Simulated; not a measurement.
# SnMn3Co, HSE06: a self-consistent calculation at fixed positions

Program: an electronic-structure code (development build), plane waves with its own PAW datasets. The cell is a known structure type with other elements put in, then strained and with its atoms displaced. It was generated, and needn't be a real material.

## Input

Lengths are in Å, energies in eV and positions fractional. Keys for the starting density, mixing and convergence are left out.

```yaml
crystal:
  lattice:
    - [4.340911, 0.085975, -0.031529]
    - [0.085975, 4.181856, 0.060925]
    - [-0.031529, 0.060925, 4.314539]
  atoms:
    - { symbol: Sn, position: [0.988537, 0.999907, 0.992904], spin: 0.0 }
    - { symbol: Mn, position: [0.998781, 0.485557, 0.511926], spin: 4.5 }
    - { symbol: Mn, position: [0.505282, 0.001234, 0.51219], spin: 4.5 }
    - { symbol: Mn, position: [0.496708, 0.499494, 0.005106], spin: 4.5 }
    - { symbol: Co, position: [0.514463, 0.49978, 0.515701], spin: 3.0 }
kpoints:
  mp_grid: { grid: [4, 4, 4], shift: [0, 0, 0] }
magnetization:
  spin_polarized: true
scf:
  occupations: { method: cold, width: 0.1404 }
hamiltonian:
  pseudopotentials: { kind: paw }
  xc: hse06
basis:
  ecutwfc: 420
```

## Result

- Free energy: -22843.2039 eV per cell, -4568.6408 eV per atom (its zero depends on the PAW datasets)
- Energy extrapolated to zero smearing: -22843.2054 eV per cell
- Valence electrons: 76
- k-points at the start of the run: 36
- Spin: collinear
- Total spin moment of the cell: about 13.7 μB

Electrons near each atom are the smooth valence density's integral over a sphere (radii in Å: Sn 1.40, Mn 1.40, Co 1.39). The spheres may overlap, only waves up to 11 Å⁻¹ are summed, and the values aren't ionic charges. The spin moments are the program's own, from other spheres that don't overlap.

| Atom | Electrons | Spin moment, μB |
|---|---|---|
| Sn 1 | 12.28 | -0.08 |
| Mn 2 | 14.57 | 3.64 |
| Mn 3 | 14.78 | 3.57 |
| Mn 4 | 14.59 | 3.65 |
| Co 5 | 18.07 | 1.74 |

Long-wave Fourier components of the smooth valence density, as its integral over the cell times exp(-iG·r), in electrons:

| h k l | d, Å | Re | Im |
|---|---|---|---|
| 1 0 0 | 4.338 | -16.5 | 2.34 |
| 0 0 1 | 4.313 | -16.4 | 3.38 |
| 0 1 0 | 4.178 | -16.4 | -1.26 |
| 1 0 -1 | 3.082 | 10.8 | -0.64 |
| 1 1 0 | 3.072 | 10.7 | -0.90 |
| 0 1 1 | 3.046 | 10.6 | 0.48 |
| 1 0 1 | 3.035 | 10.3 | -1.79 |
| 0 1 -1 | 2.958 | 10.2 | 1.55 |
| 1 -1 0 | 2.950 | 10.3 | 0.70 |
| 1 1 1 | 2.515 | 23.1 | 1.99 |
| 1 1 -1 | 2.490 | 22.7 | 2.49 |
| 1 -1 -1 | 2.471 | 22.6 | 0.95 |
| 1 -1 1 | 2.400 | 22.1 | 0.43 |
| 2 0 0 | 2.169 | 40.1 | -1.11 |

This state isn't known to be the ground state.
